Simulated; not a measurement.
# Tm2In6, PBE +U: a self-consistent calculation at fixed positions

Program: an electronic-structure code (development build), plane waves with its own PAW datasets. The cell is a known structure type with other elements put in, at an estimated volume. It was generated, and needn't be a real material.

## Input

Lengths are in Å, energies in eV and positions fractional. Keys for the starting density, mixing and convergence are left out.

```yaml
crystal:
  lattice:
    - [4.54493684, 0.0, 4.54493684]
    - [0.0, 4.54493684, 0.0]
    - [4.54493684, 0.0, -4.54493684]
  atoms:
    - { symbol: Tm, position: [0.0, 0.0, 0.0] }
    - { symbol: Tm, position: [0.5, 0.0, 0.5] }
    - { symbol: In, position: [0.25, 0.5, 0.75] }
    - { symbol: In, position: [0.75, 0.5, 0.25] }
    - { symbol: In, position: [0.0, 0.0, 0.5] }
    - { symbol: In, position: [0.5, 0.0, 0.0] }
    - { symbol: In, position: [0.25, 0.5, 0.25] }
    - { symbol: In, position: [0.75, 0.5, 0.75] }
kpoints:
  mp_grid: { grid: [3, 4, 3], shift: [0.0, 0.0, 0.0] }
magnetization:
  spin_polarized: true
scf:
  occupations: { method: tetrahedron }
hamiltonian:
  pseudopotentials: { kind: paw }
  xc: pbe
  hubbard:
    projectors: all-electron-ortho-atomic
    sites: [{ species: Tm, l: f, u_eff: 4.26 }]
basis:
  ecutwfc: 420
```

## Result

- Free energy: -59411.9166 eV per cell, -7426.4896 eV per atom (its zero depends on the PAW datasets)
- Valence electrons: 124
- k-points at the start of the run: 19 (the crystal's symmetry wasn't imposed)
- Spin: collinear
- Total spin moment of the cell: about 2.2 μB

Electrons near each atom are the smooth valence density's integral over a sphere (radii in Å: Tm 1.40, In 1.40). The spheres may overlap, only waves up to 11 Å⁻¹ are summed, and the values aren't ionic charges. The spin moments are the program's own, from other spheres that don't overlap.

| Atom | Electrons | Spin moment, μB |
|---|---|---|
| Tm 1 | 20.99 | 1.09 |
| Tm 2 | 20.99 | 1.09 |
| In 3 | 11.53 | 0.00 |
| In 4 | 11.53 | 0.00 |
| In 5 | 11.51 | -0.01 |
| In 6 | 11.51 | -0.01 |
| In 7 | 11.53 | 0.00 |
| In 8 | 11.53 | 0.00 |

Long-wave Fourier components of the smooth valence density, as its integral over the cell times exp(-iG·r), in electrons:

| h k l | d, Å | Re | Im |
|---|---|---|---|
| 0 1 0 | 4.545 | 18.1 | 0.00 |
| 1 0 1 | 4.545 | 18.2 | 0.00 |
| 1 0 -1 | 4.545 | 18.2 | 0.00 |
| 0 0 2 | 3.214 | 16.8 | 0.00 |
| 1 1 1 | 3.214 | 16.8 | 0.00 |
| 1 1 -1 | 3.214 | 16.8 | 0.00 |
| 1 -1 1 | 3.214 | 16.8 | 0.00 |
| 1 -1 -1 | 3.214 | 16.8 | 0.00 |
| 2 0 0 | 3.214 | 16.8 | 0.00 |
| 0 1 2 | 2.624 | 68.8 | 0.00 |
| 0 1 -2 | 2.624 | 68.8 | 0.00 |
| 2 1 0 | 2.624 | 68.8 | 0.00 |
| 2 -1 0 | 2.624 | 68.8 | 0.00 |
| 0 2 0 | 2.272 | 59.8 | 0.00 |

This state isn't known to be the ground state. An open f shell has many self-consistent states, and a run often ends in a higher one.
